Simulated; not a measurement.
# B2N3Ce3Ni2, PBE: a self-consistent calculation at fixed positions

Program: an electronic-structure code (development build), plane waves with its own PAW datasets. The cell is a slab in vacuum. It was generated, and needn't be a real material.

## Input

Lengths are in Å, energies in eV and positions fractional. Keys for the starting density, mixing and convergence are left out.

```yaml
crystal:
  lattice:
    - [10.659334, 0.0, 0.0]
    - [0.682529, -3.683345, 0.0]
    - [0.0, 0.0, 13.11747]
  atoms:
    - { symbol: B, position: [0.610725, 0.184005, 0.037842] }
    - { symbol: B, position: [0.441461, 0.806203, 0.2019] }
    - { symbol: "N", position: [0.769612, 0.109719, 0.013948] }
    - { symbol: "N", position: [0.280978, 0.894001, 0.223299] }
    - { symbol: Ce, position: [0.274257, 0.37363, 0.087281] }
    - { symbol: Ce, position: [0.780732, 0.624632, 0.156088] }
    - { symbol: "N", position: [0.025983, 0.494548, 0.1191] }
    - { symbol: Ce, position: [0.057321, 0.000926, 0.257699] }
    - { symbol: Ni, position: [0.51187, 0.745928, 0.05495] }
    - { symbol: Ni, position: [0.5426, 0.257631, 0.187745] }
kpoints:
  mp_grid: { grid: [2, 5, 1], shift: [0.5, 0.0, 0.0] }
magnetization:
  spin_polarized: false
scf:
  occupations: { method: fermi_dirac }
  lower_state_search: "off"
hamiltonian:
  pseudopotentials: { kind: paw }
  xc: pbe
basis:
  ecutwfc: 420
```

## Result

- Free energy: -32868.1337 eV per cell, -3286.8134 eV per atom (its zero depends on the PAW datasets)
- Energy extrapolated to zero smearing: -32867.7223 eV per cell
- Valence electrons: 93
- k-points at the start of the run: 5
- Spin: not polarised

Electrons near each atom are the smooth valence density's integral over a sphere (radii in Å: B 1.15, N 1.02, Ce 1.40, Ni 1.38). The spheres may overlap, only waves up to 11 Å⁻¹ are summed, and the values aren't ionic charges.

| Atom | Electrons |
|---|---|
| B 1 | 2.75 |
| B 2 | 2.74 |
| N 3 | 4.54 |
| N 4 | 4.73 |
| Ce 5 | 9.31 |
| Ce 6 | 9.27 |
| N 7 | 4.53 |
| Ce 8 | 9.35 |
| Ni 9 | 17.74 |
| Ni 10 | 17.72 |

Long-wave Fourier components of the smooth valence density, as its integral over the cell times exp(-iG·r), in electrons:

| h k l | d, Å | Re | Im |
|---|---|---|---|
| 0 0 1 | 13.117 | 51.9 | -60.9 |
| 1 0 0 | 10.481 | -24.2 | 2.29 |
| 1 0 1 | 8.188 | -23.2 | 16.4 |
| 1 0 -1 | 8.188 | -20.5 | -6.35 |
| 0 0 2 | 6.559 | -7.12 | -48.7 |
| 1 0 2 | 5.560 | -5.92 | 24.2 |
| 1 0 -2 | 5.560 | -11.7 | -14.9 |
| 2 0 0 | 5.240 | 18.8 | -9.73 |
| 2 0 1 | 4.867 | 0.40 | -16.9 |
| 2 0 -1 | 4.867 | 16.8 | 11.4 |
| 0 0 3 | 4.372 | -14.1 | -9.70 |
| 2 0 2 | 4.094 | -7.42 | -4.61 |
| 2 0 -2 | 4.094 | -0.82 | 14.9 |
| 1 0 3 | 4.035 | 5.74 | 8.84 |

This state isn't known to be the ground state.
